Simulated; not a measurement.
# HfI, r2SCAN: a self-consistent calculation at fixed positions

Program: an electronic-structure code (development build), plane waves with its own PAW datasets. The cell is a known structure type with other elements put in, at an estimated volume. It was generated, and needn't be a real material.

## Input

Lengths are in Å, energies in eV and positions fractional. Keys for the starting density, mixing and convergence are left out.

```yaml
crystal:
  lattice:
    - [0.0, 3.253089, 3.253089]
    - [3.253089, 0.0, 3.253089]
    - [3.253089, 3.253089, 0.0]
  atoms:
    - { symbol: Hf, position: [0.0, 0.0, 0.0] }
    - { symbol: I, position: [0.5, 0.5, 0.5] }
kpoints:
  mp_grid: { grid: [5, 5, 5], shift: [0.0, 0.0, 0.0] }
magnetization:
  spin_polarized: false
scf:
  occupations: { method: fermi_dirac }
  lower_state_search: "off"
hamiltonian:
  pseudopotentials: { kind: paw }
  xc: r2scan
basis:
  ecutwfc: 500
```

## Result

- Free energy: -23258.6677 eV per cell, -11629.3338 eV per atom (its zero depends on the PAW datasets)
- Energy extrapolated to zero smearing: -23258.6071 eV per cell
- Valence electrons: 43
- k-points at the start of the run: 10
- Spin: not polarised

Electrons near each atom are the smooth valence density's integral over a sphere (radii in Å: Hf 1.40, I 1.40). The spheres may overlap, only waves up to 11 Å⁻¹ are summed, and the values aren't ionic charges.

| Atom | Electrons |
|---|---|
| Hf 1 | 23.65 |
| I 2 | 15.06 |

Long-wave Fourier components of the smooth valence density, as its integral over the cell times exp(-iG·r), in electrons:

| h k l | d, Å | Re | Im |
|---|---|---|---|
| 0 0 1 | 3.756 | 7.72 | 0.00 |
| 0 1 0 | 3.756 | 7.72 | 0.00 |
| 1 0 0 | 3.756 | 7.72 | 0.00 |
| 1 1 1 | 3.756 | 7.72 | 0.00 |
| 0 1 1 | 3.253 | 28.9 | 0.00 |
| 1 0 1 | 3.253 | 28.9 | 0.00 |
| 1 1 0 | 3.253 | 28.9 | 0.00 |
| 0 1 -1 | 2.300 | 21.8 | 0.00 |
| 1 0 -1 | 2.300 | 21.8 | 0.00 |
| 1 1 2 | 2.300 | 21.8 | 0.00 |
| 1 2 1 | 2.300 | 21.8 | 0.00 |
| 1 -1 0 | 2.300 | 21.8 | 0.00 |
| 2 1 1 | 2.300 | 21.8 | 0.00 |
| 1 1 -1 | 1.962 | 5.66 | 0.00 |

This state isn't known to be the ground state.
